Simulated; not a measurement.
# Rh3IrBa2B4, PBE: a self-consistent calculation at fixed positions

Program: an electronic-structure code (development build), plane waves with its own PAW datasets. The cell is a crystal's, with a point defect. It was generated, and needn't be a real material.

## Input

Lengths are in Å, energies in eV and positions fractional. Keys for the starting density, mixing and convergence are left out.

```yaml
crystal:
  lattice:
    - [-0.033588, 7.751783, 0.028401]
    - [3.813172, -0.016794, -0.070825]
    - [1.999949, 1.909146, -5.540963]
  atoms:
    - { symbol: Rh, position: [0.368798, 0.244051, 0.520611] }
    - { symbol: Ir, position: [0.883754, 0.241347, 0.50592] }
    - { symbol: Rh, position: [0.131367, 0.747369, 0.487781] }
    - { symbol: Rh, position: [0.617627, 0.754058, 0.500997] }
    - { symbol: Ba, position: [0.995752, 0.994861, 0.011275] }
    - { symbol: Ba, position: [0.501384, 0.996075, 0.012623] }
    - { symbol: B, position: [0.169807, 0.354027, 0.354115] }
    - { symbol: B, position: [0.666448, 0.325581, 0.36383] }
    - { symbol: B, position: [0.340819, 0.693621, 0.637027] }
    - { symbol: B, position: [0.847057, 0.688574, 0.646995] }
kpoints:
  mp_grid: { grid: [3, 5, 3], shift: [0.5, 0.0, 0.0] }
magnetization:
  spin_polarized: false
scf:
  occupations: { method: fermi_dirac }
  lower_state_search: "off"
hamiltonian:
  pseudopotentials: { kind: paw }
  xc: pbe
basis:
  ecutwfc: 420
```

## Result

- Free energy: -43670.8753 eV per cell, -4367.0875 eV per atom (its zero depends on the PAW datasets)
- Energy extrapolated to zero smearing: -43670.8355 eV per cell
- Valence electrons: 100
- k-points at the start of the run: 23
- Spin: not polarised

Electrons near each atom are the smooth valence density's integral over a sphere (radii in Å: Rh 1.40, Ir 1.40, Ba 1.40, B 1.15). The spheres may overlap, only waves up to 11 Å⁻¹ are summed, and the values aren't ionic charges.

| Atom | Electrons |
|---|---|
| Rh 1 | 16.91 |
| Ir 2 | 16.53 |
| Rh 3 | 16.96 |
| Rh 4 | 16.84 |
| Ba 5 | 7.45 |
| Ba 6 | 7.44 |
| B 7 | 3.27 |
| B 8 | 3.11 |
| B 9 | 3.29 |
| B 10 | 3.19 |

Long-wave Fourier components of the smooth valence density, as its integral over the cell times exp(-iG·r), in electrons:

| h k l | d, Å | Re | Im |
|---|---|---|---|
| 1 0 0 | 7.329 | -0.03 | -1.93 |
| 0 0 1 | 5.510 | -50.4 | 0.36 |
| 1 0 1 | 5.313 | 0.27 | 0.73 |
| 1 0 -1 | 3.843 | 0.37 | 3.51 |
| 2 0 0 | 3.664 | 6.64 | -0.19 |
| 2 0 1 | 3.648 | 2.98 | 0.40 |
| 0 1 1 | 3.644 | 8.13 | -0.72 |
| 0 1 0 | 3.561 | 7.15 | 1.20 |
| 1 1 1 | 3.384 | 0.73 | -0.91 |
| 1 -1 0 | 3.372 | -0.02 | 1.62 |
| 1 -1 -1 | 3.154 | -0.37 | -2.92 |
| 1 1 0 | 3.057 | -0.74 | 0.02 |
| 1 0 2 | 2.910 | -0.85 | 1.03 |
| 0 0 2 | 2.755 | 42.5 | -2.64 |

This state isn't known to be the ground state.
